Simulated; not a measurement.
# S2CuSc, a composed functional: a self-consistent calculation at fixed positions

Program: an electronic-structure code (development build), plane waves with its own PAW datasets. The cell matches entry 1527295 of the Crystallography Open Database, at 1.015 times its volume per atom.

## Input

Lengths are in Å, energies in eV and positions fractional. Keys for the starting density, mixing and convergence are left out.

```yaml
crystal:
  lattice:
    - [3.75218457, 0.0, 0.0]
    - [-1.87609229, 3.24948451, 0.0]
    - [0.0, 0.0, 6.1288462]
  atoms:
    - { symbol: S, position: [0.3333, 0.6667, 0.776] }
    - { symbol: S, position: [0.6667, 0.3333, 0.2542] }
    - { symbol: Cu, position: [0.3333, 0.6667, 0.4126], spin: 1.0 }
    - { symbol: Sc, position: [0.0, 0.0, 0.0] }
kpoints:
  mp_grid: { grid: [3, 3, 2], shift: [0, 0, 0] }
magnetization:
  spin_polarized: true
scf:
  occupations: { method: fermi_dirac }
hamiltonian:
  pseudopotentials: { kind: paw }
  xc: { preset: r2scan0, exx: 0.311 }
basis:
  ecutwfc: 500
```

## Result

The hybrid ran on the mesh above. Its free energy and density were then corrected to a 6×6×3 mesh, by adding the change that an r2SCAN run showed between the two meshes.

- Free energy: -10585.7700 eV per cell, -2646.4425 eV per atom (its zero depends on the PAW datasets)
- Valence electrons: 42
- k-points at the start of the run: 8
- Spin: collinear, with every site's spin moment under 0.01 μB

Electrons near each atom are the smooth valence density's integral over a sphere (radii in Å: S 1.32, Cu 1.40, Sc 1.40). The spheres may overlap, only waves up to 11 Å⁻¹ are summed, and the values aren't ionic charges.

| Atom | Electrons |
|---|---|
| S 1 | 5.52 |
| S 2 | 5.54 |
| Cu 3 | 18.75 |
| Sc 4 | 9.39 |

Long-wave Fourier components of the smooth valence density, as its integral over the cell times exp(-iG·r), in electrons:

| h k l | d, Å | Re | Im |
|---|---|---|---|
| 0 0 1 | 6.129 | -5.20 | -9.20 |
| 1 -1 0 | 3.249 | -4.04 | 13.1 |
| 0 1 0 | 3.249 | -4.03 | 13.1 |
| 1 0 0 | 3.249 | -4.03 | -13.1 |
| 0 0 2 | 3.064 | 7.69 | 14.2 |
| 1 -1 1 | 2.871 | 14.2 | -6.42 |
| 1 -1 -1 | 2.871 | 9.60 | -14.0 |
| 0 1 1 | 2.871 | 14.1 | -6.43 |
| 0 1 -1 | 2.871 | 9.60 | -14.0 |
| 1 0 1 | 2.871 | 9.60 | 14.0 |
| 1 0 -1 | 2.871 | 14.1 | 6.43 |
| 1 -1 2 | 2.229 | -7.01 | -0.81 |
| 1 -1 -2 | 2.229 | 13.0 | 10.8 |
| 0 1 2 | 2.229 | -7.01 | -0.80 |

This state isn't known to be the ground state.
